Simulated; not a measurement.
# Al2C2Mg, r2SCAN: a self-consistent calculation at fixed positions

Program: an electronic-structure code (development build), plane waves with its own PAW datasets. The cell is strained, with displaced atoms. It was generated, and needn't be a real material.

## Input

Lengths are in Å, energies in eV and positions fractional. Keys for the starting density, mixing and convergence are left out.

```yaml
crystal:
  lattice:
    - [3.382124, -0.003367, -0.001113]
    - [-1.693978, 2.927829, 0.003369]
    - [-0.001917, 0.005593, 5.879169]
  atoms:
    - { symbol: Al, position: [0.345488, 0.634565, 0.3584] }
    - { symbol: Al, position: [0.63621, 0.326592, 0.653224] }
    - { symbol: C, position: [0.310555, 0.629232, 0.768791] }
    - { symbol: C, position: [0.657747, 0.329804, 0.266593] }
    - { symbol: Mg, position: [0.05161, 0.000943, 0.984838] }
kpoints:
  mp_grid: { grid: [6, 6, 3], shift: [0.5, 0.5, 0.5] }
magnetization:
  spin_polarized: false
scf:
  occupations: { method: fermi_dirac, width: 0.0214 }
  lower_state_search: "off"
hamiltonian:
  pseudopotentials: { kind: paw }
  xc: r2scan
basis:
  ecutwfc: 500
```

## Result

- Free energy: -3510.8215 eV per cell, -702.1643 eV per atom (its zero depends on the PAW datasets)
- Energy extrapolated to zero smearing: -3510.8215 eV per cell
- Valence electrons: 24
- k-points at the start of the run: 54
- Spin: not polarised

Electrons near each atom are the smooth valence density's integral over a sphere (radii in Å: Al 1.40, C 1.06, Mg 1.40). The spheres may overlap, only waves up to 11 Å⁻¹ are summed, and the values aren't ionic charges.

| Atom | Electrons |
|---|---|
| Al 1 | 2.87 |
| Al 2 | 2.84 |
| C 3 | 3.92 |
| C 4 | 3.92 |
| Mg 5 | 9.21 |

Long-wave Fourier components of the smooth valence density, as its integral over the cell times exp(-iG·r), in electrons:

| h k l | d, Å | Re | Im |
|---|---|---|---|
| 0 0 1 | 5.879 | 6.55 | 0.91 |
| 0 0 2 | 2.940 | 1.76 | 2.51 |
| 1 -1 0 | 2.931 | 4.23 | -2.14 |
| 0 1 0 | 2.926 | 3.59 | -0.49 |
| 1 0 0 | 2.926 | 3.80 | -2.52 |
| 1 -1 -1 | 2.625 | 9.66 | -2.35 |
| 0 1 1 | 2.622 | 3.71 | 0.58 |
| 1 -1 1 | 2.621 | 3.15 | -1.00 |
| 1 0 1 | 2.620 | 10.2 | -1.57 |
| 1 0 -1 | 2.619 | 2.89 | -3.50 |
| 0 1 -1 | 2.618 | 9.83 | 0.12 |
| 1 -1 -2 | 2.077 | 6.10 | -2.65 |
| 0 1 2 | 2.076 | 7.40 | 0.94 |
| 1 0 2 | 2.074 | 6.91 | -0.91 |

This state isn't known to be the ground state.
